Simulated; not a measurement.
# Si7Hf4, r2SCAN: a self-consistent calculation at fixed positions

Program: an electronic-structure code (development build), plane waves with its own PAW datasets. The cell is a crystal's, with a point defect. It was generated, and needn't be a real material.

## Input

Lengths are in Å, energies in eV and positions fractional. Keys for the starting density, mixing and convergence are left out.

```yaml
crystal:
  lattice:
    - [3.670718, -0.077066, 0.009372]
    - [1.988252, -7.209798, -0.00415]
    - [-0.018585, -0.008832, -7.131973]
  atoms:
    - { symbol: Si, position: [0.430866, 0.106771, 0.385673] }
    - { symbol: Si, position: [0.412963, 0.117512, 0.906401] }
    - { symbol: Si, position: [0.553288, 0.864877, 0.123258] }
    - { symbol: Si, position: [0.555393, 0.880796, 0.643924] }
    - { symbol: Hf, position: [0.061343, 0.760452, 0.36925] }
    - { symbol: Hf, position: [0.01398, 0.816781, 0.86589] }
    - { symbol: Hf, position: [0.850917, 0.25604, 0.106022] }
    - { symbol: Hf, position: [0.853053, 0.22382, 0.585901] }
    - { symbol: Si, position: [0.814874, 0.46511, 0.837099] }
    - { symbol: Si, position: [0.268488, 0.526706, 0.121642] }
    - { symbol: Si, position: [0.243255, 0.52649, 0.628131] }
kpoints:
  mp_grid: { grid: [5, 3, 3], shift: [0.5, 0.0, 0.5] }
magnetization:
  spin_polarized: false
scf:
  occupations: { method: fermi_dirac }
  lower_state_search: "off"
hamiltonian:
  pseudopotentials: { kind: paw }
  xc: r2scan
basis:
  ecutwfc: 500
```

## Result

- Free energy: -67405.7807 eV per cell, -6127.7982 eV per atom (its zero depends on the PAW datasets)
- Energy extrapolated to zero smearing: -67405.7117 eV per cell
- Valence electrons: 132
- k-points at the start of the run: 23
- Spin: not polarised

Electrons near each atom are the smooth valence density's integral over a sphere (radii in Å: Si 1.40, Hf 1.40). The spheres may overlap, only waves up to 11 Å⁻¹ are summed, and the values aren't ionic charges.

| Atom | Electrons |
|---|---|
| Si 1 | 3.73 |
| Si 2 | 3.74 |
| Si 3 | 3.73 |
| Si 4 | 3.86 |
| Hf 5 | 24.24 |
| Hf 6 | 24.48 |
| Hf 7 | 24.31 |
| Hf 8 | 24.20 |
| Si 9 | 3.74 |
| Si 10 | 3.54 |
| Si 11 | 3.66 |

Long-wave Fourier components of the smooth valence density, as its integral over the cell times exp(-iG·r), in electrons:

| h k l | d, Å | Re | Im |
|---|---|---|---|
| 0 1 0 | 7.167 | 14.2 | -0.95 |
| 0 0 1 | 7.132 | 0.27 | 0.64 |
| 0 1 1 | 5.062 | -1.06 | 5.44 |
| 0 1 -1 | 5.048 | 1.06 | -6.38 |
| 1 1 0 | 3.590 | 44.2 | 14.4 |
| 0 2 0 | 3.583 | -64.7 | 11.8 |
| 0 0 2 | 3.566 | 9.89 | 0.76 |
| 1 0 0 | 3.518 | 54.5 | 19.7 |
| 1 1 -1 | 3.213 | -0.78 | -3.05 |
| 0 2 1 | 3.205 | -0.38 | 21.4 |
| 1 1 1 | 3.201 | -3.70 | -3.24 |
| 0 2 -1 | 3.198 | 10.3 | 6.44 |
| 0 1 2 | 3.196 | -62.5 | -8.40 |
| 0 1 -2 | 3.189 | 64.9 | -24.7 |

This state isn't known to be the ground state.
